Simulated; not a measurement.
# CoRhSb2S2, a composed functional: a self-consistent calculation at fixed positions

Program: an electronic-structure code (development build), plane waves with its own PAW datasets. The cell is a crystal's, with a point defect. It was generated, and needn't be a real material.

## Input

Lengths are in Å, energies in eV and positions fractional. Keys for the starting density, mixing and convergence are left out.

```yaml
crystal:
  lattice:
    - [4.638148, -0.040711, 0.019187]
    - [-0.04889, 5.505372, 0.146385]
    - [0.014206, 0.090252, 3.683881]
  atoms:
    - { symbol: Co, position: [0.279129, 0.969859, 0.040644], spin: 3.0 }
    - { symbol: Rh, position: [0.72937, 0.505603, 0.510507], spin: 1.0 }
    - { symbol: Sb, position: [0.058221, 0.392626, 0.047205] }
    - { symbol: Sb, position: [0.952092, 0.858111, 0.456367] }
    - { symbol: S, position: [0.499188, 0.639425, 0.983214] }
    - { symbol: S, position: [0.573566, 0.117188, 0.521195] }
kpoints:
  mp_grid: { grid: [2, 2, 3], shift: [0, 0, 0] }
magnetization:
  spin_polarized: true
scf:
  occupations: { method: fermi_dirac }
hamiltonian:
  pseudopotentials: { kind: paw }
  xc: { exchange: pbe, correlation: pbe, exx: { coeff: 0.052 } }
basis:
  ecutwfc: 420
```

## Result

The hybrid ran on the mesh above. Its free energy and density were then corrected to a 4×4×5 mesh, by adding the change that a PBE run showed between the two meshes.

- Free energy: -26302.4060 eV per cell, -4383.7343 eV per atom (its zero depends on the PAW datasets)
- Valence electrons: 76
- k-points at the start of the run: 8
- Spin: collinear, with every site's spin moment under 0.01 μB

Electrons near each atom are the smooth valence density's integral over a sphere (radii in Å: Co 1.39, Rh 1.40, Sb 1.40, S 1.32). The spheres may overlap, only waves up to 11 Å⁻¹ are summed, and the values aren't ionic charges.

| Atom | Electrons |
|---|---|
| Co 1 | 17.40 |
| Rh 2 | 17.41 |
| Sb 3 | 13.44 |
| Sb 4 | 13.86 |
| S 5 | 5.90 |
| S 6 | 5.69 |

Long-wave Fourier components of the smooth valence density, as its integral over the cell times exp(-iG·r), in electrons:

| h k l | d, Å | Re | Im |
|---|---|---|---|
| 0 1 0 | 5.500 | -0.88 | 5.78 |
| 1 0 0 | 4.638 | 9.55 | 0.23 |
| 0 0 1 | 3.680 | 0.94 | -7.65 |
| 1 -1 0 | 3.577 | -0.81 | -20.1 |
| 1 1 0 | 3.514 | -3.67 | -18.9 |
| 0 1 1 | 3.134 | 8.08 | -9.77 |
| 0 1 -1 | 2.989 | 6.37 | -3.06 |
| 1 0 1 | 2.895 | -5.51 | -33.3 |
| 1 0 -1 | 2.871 | 2.80 | -24.0 |
| 0 2 0 | 2.750 | 21.1 | 15.4 |
| 1 -1 -1 | 2.600 | -10.9 | 10.9 |
| 1 1 1 | 2.593 | -9.72 | -13.0 |
| 1 -1 1 | 2.532 | -13.8 | 11.4 |
| 1 1 -1 | 2.493 | -7.11 | -15.3 |

This state isn't known to be the ground state.
